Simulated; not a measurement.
# Hg6Sb2O7, PBEsol: a self-consistent calculation at fixed positions

Program: an electronic-structure code (development build), plane waves with its own PAW datasets. The cell is a known structure type with other elements put in, then strained and with its atoms displaced. It was generated, and needn't be a real material.

## Input

Lengths are in Å, energies in eV and positions fractional. Keys for the starting density, mixing and convergence are left out.

```yaml
crystal:
  lattice:
    - [6.179914, 4.010035, 0.024202]
    - [6.091672, -3.874937, 0.006233]
    - [2.301136, 0.012468, -6.174527]
  atoms:
    - { symbol: Hg, position: [0.113867, 0.134989, 0.935589] }
    - { symbol: Hg, position: [0.896246, 0.895613, 0.051612] }
    - { symbol: Hg, position: [0.359894, 0.869412, 0.409396] }
    - { symbol: Hg, position: [0.132474, 0.651977, 0.574796] }
    - { symbol: Hg, position: [0.631594, 0.125756, 0.585923] }
    - { symbol: Hg, position: [0.860851, 0.371771, 0.413874] }
    - { symbol: Sb, position: [0.629818, 0.64754, 0.883355] }
    - { symbol: Sb, position: [0.359829, 0.351772, 0.11278] }
    - { symbol: O, position: [0.318805, 0.291204, 0.882986] }
    - { symbol: O, position: [0.715643, 0.693791, 0.109608] }
    - { symbol: O, position: [0.477345, 0.140762, 0.280637] }
    - { symbol: O, position: [0.851737, 0.517763, 0.719008] }
    - { symbol: O, position: [0.522648, 0.871881, 0.713632] }
    - { symbol: O, position: [0.136106, 0.478195, 0.271912] }
    - { symbol: O, position: [0.496325, 0.516504, 0.009031] }
kpoints:
  mp_grid: { grid: [3, 3, 3], shift: [0.5, 0.0, 0.0] }
magnetization:
  spin_polarized: false
scf:
  occupations: { method: fermi_dirac, width: 0.0302 }
  lower_state_search: "off"
hamiltonian:
  pseudopotentials: { kind: paw }
  xc: pbesol
basis:
  ecutwfc: 420
```

## Result

- Free energy: -98733.0140 eV per cell, -6582.2009 eV per atom (its zero depends on the PAW datasets)
- Energy extrapolated to zero smearing: -98733.0108 eV per cell
- Valence electrons: 192
- k-points at the start of the run: 14
- Spin: not polarised

Electrons near each atom are the smooth valence density's integral over a sphere (radii in Å: Hg 1.40, Sb 1.40, O 0.95). The spheres may overlap, only waves up to 11 Å⁻¹ are summed, and the values aren't ionic charges.

| Atom | Electrons |
|---|---|
| Hg 1 | 18.55 |
| Hg 2 | 18.50 |
| Hg 3 | 18.54 |
| Hg 4 | 18.51 |
| Hg 5 | 18.52 |
| Hg 6 | 18.46 |
| Sb 7 | 16.07 |
| Sb 8 | 15.66 |
| O 9 | 5.72 |
| O 10 | 5.61 |
| O 11 | 5.88 |
| O 12 | 5.77 |
| O 13 | 5.86 |
| O 14 | 5.80 |
| O 15 | 6.34 |

Long-wave Fourier components of the smooth valence density, as its integral over the cell times exp(-iG·r), in electrons:

| h k l | d, Å | Re | Im |
|---|---|---|---|
| 1 0 0 | 6.572 | -2.61 | -0.99 |
| 0 1 0 | 6.437 | -0.14 | -0.47 |
| 0 0 1 | 6.180 | 0.99 | -0.24 |
| 1 1 0 | 5.754 | -11.7 | -0.93 |
| 1 1 1 | 5.207 | -1.34 | -1.45 |
| 1 0 1 | 5.016 | -3.52 | -1.67 |
| 0 1 1 | 4.976 | -3.29 | -1.09 |
| 1 0 -1 | 4.120 | 12.3 | 0.38 |
| 0 1 -1 | 4.074 | 8.86 | -5.29 |
| 1 -1 0 | 3.942 | -5.07 | -1.97 |
| 1 1 -1 | 3.630 | -7.77 | 0.41 |
| 2 1 1 | 3.543 | 1.44 | 4.81 |
| 1 2 1 | 3.486 | 1.31 | -2.95 |
| 2 1 0 | 3.480 | 16.1 | -0.19 |

This state isn't known to be the ground state.
